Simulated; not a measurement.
# Ba3O5FZn3, r2SCAN: a self-consistent calculation at fixed positions

Program: an electronic-structure code (development build), plane waves with its own PAW datasets. The cell is a crystal's, with a point defect. It was generated, and needn't be a real material.

## Input

Lengths are in Å, energies in eV and positions fractional. Keys for the starting density, mixing and convergence are left out.

```yaml
crystal:
  lattice:
    - [6.019672, 0.001051, 0.00026]
    - [-3.008926, 5.209375, -0.000818]
    - [0.000297, -0.000909, 6.882658]
  atoms:
    - { symbol: Ba, position: [0.34948, 0.995419, 0.346465] }
    - { symbol: Ba, position: [0.996905, 0.34203, 0.649784] }
    - { symbol: Ba, position: [0.624964, 0.656377, 0.999293] }
    - { symbol: O, position: [0.700739, 0.124936, 0.034892] }
    - { symbol: O, position: [0.859459, 0.565395, 0.372431] }
    - { symbol: O, position: [0.426481, 0.32097, 0.711266] }
    - { symbol: F, position: [0.111595, 0.685194, 0.960759] }
    - { symbol: O, position: [0.566448, 0.863303, 0.629742] }
    - { symbol: O, position: [0.315253, 0.427893, 0.28833] }
    - { symbol: Zn, position: [0.404697, 0.982086, 0.841167] }
    - { symbol: Zn, position: [0.977863, 0.392311, 0.162959] }
    - { symbol: Zn, position: [0.573223, 0.565449, 0.492296] }
kpoints:
  mp_grid: { grid: [4, 4, 3], shift: [0.0, 0.0, 0.5] }
magnetization:
  spin_polarized: false
scf:
  occupations: { method: methfessel_paxton, width: 0.0761 }
hamiltonian:
  pseudopotentials: { kind: paw }
  xc: r2scan
total_charge: -2
basis:
  ecutwfc: 500
```

## Result

- Free energy: -31511.8292 eV per cell, -2625.9858 eV per atom (its zero depends on the PAW datasets)
- Energy extrapolated to zero smearing: -31511.8288 eV per cell
- Valence electrons: 105
- k-points at the start of the run: 26
- Spin: not polarised

Electrons near each atom are the smooth valence density's integral over a sphere (radii in Å: Ba 1.40, O 0.95, F 0.96, Zn 1.40). The spheres may overlap, only waves up to 11 Å⁻¹ are summed, and the values aren't ionic charges.

| Atom | Electrons |
|---|---|
| Ba 1 | 7.45 |
| Ba 2 | 7.46 |
| Ba 3 | 7.47 |
| O 4 | 5.72 |
| O 5 | 5.69 |
| O 6 | 5.68 |
| F 7 | 6.78 |
| O 8 | 5.68 |
| O 9 | 5.70 |
| Zn 10 | 11.66 |
| Zn 11 | 11.75 |
| Zn 12 | 12.03 |

Long-wave Fourier components of the smooth valence density, as its integral over the cell times exp(-iG·r), in electrons:

| h k l | d, Å | Re | Im |
|---|---|---|---|
| 0 0 1 | 6.883 | 0.82 | -0.25 |
| 1 0 0 | 5.213 | -15.0 | -0.32 |
| 1 -1 0 | 5.212 | -14.1 | 1.27 |
| 0 1 0 | 5.210 | -15.3 | -0.08 |
| 1 0 -1 | 4.156 | 6.34 | 12.7 |
| 1 0 1 | 4.155 | 13.1 | -16.5 |
| 1 -1 1 | 4.155 | -18.1 | 0.62 |
| 0 1 -1 | 4.154 | 13.3 | -15.3 |
| 1 -1 -1 | 4.154 | -20.9 | 1.71 |
| 0 1 1 | 4.154 | 6.42 | 15.1 |
| 0 0 2 | 3.441 | 2.91 | 1.70 |
| 2 -1 0 | 3.010 | -24.4 | 7.80 |
| 1 1 0 | 3.009 | -15.9 | -12.8 |
| 1 -2 0 | 3.008 | -23.9 | -7.19 |

This state isn't known to be the ground state.
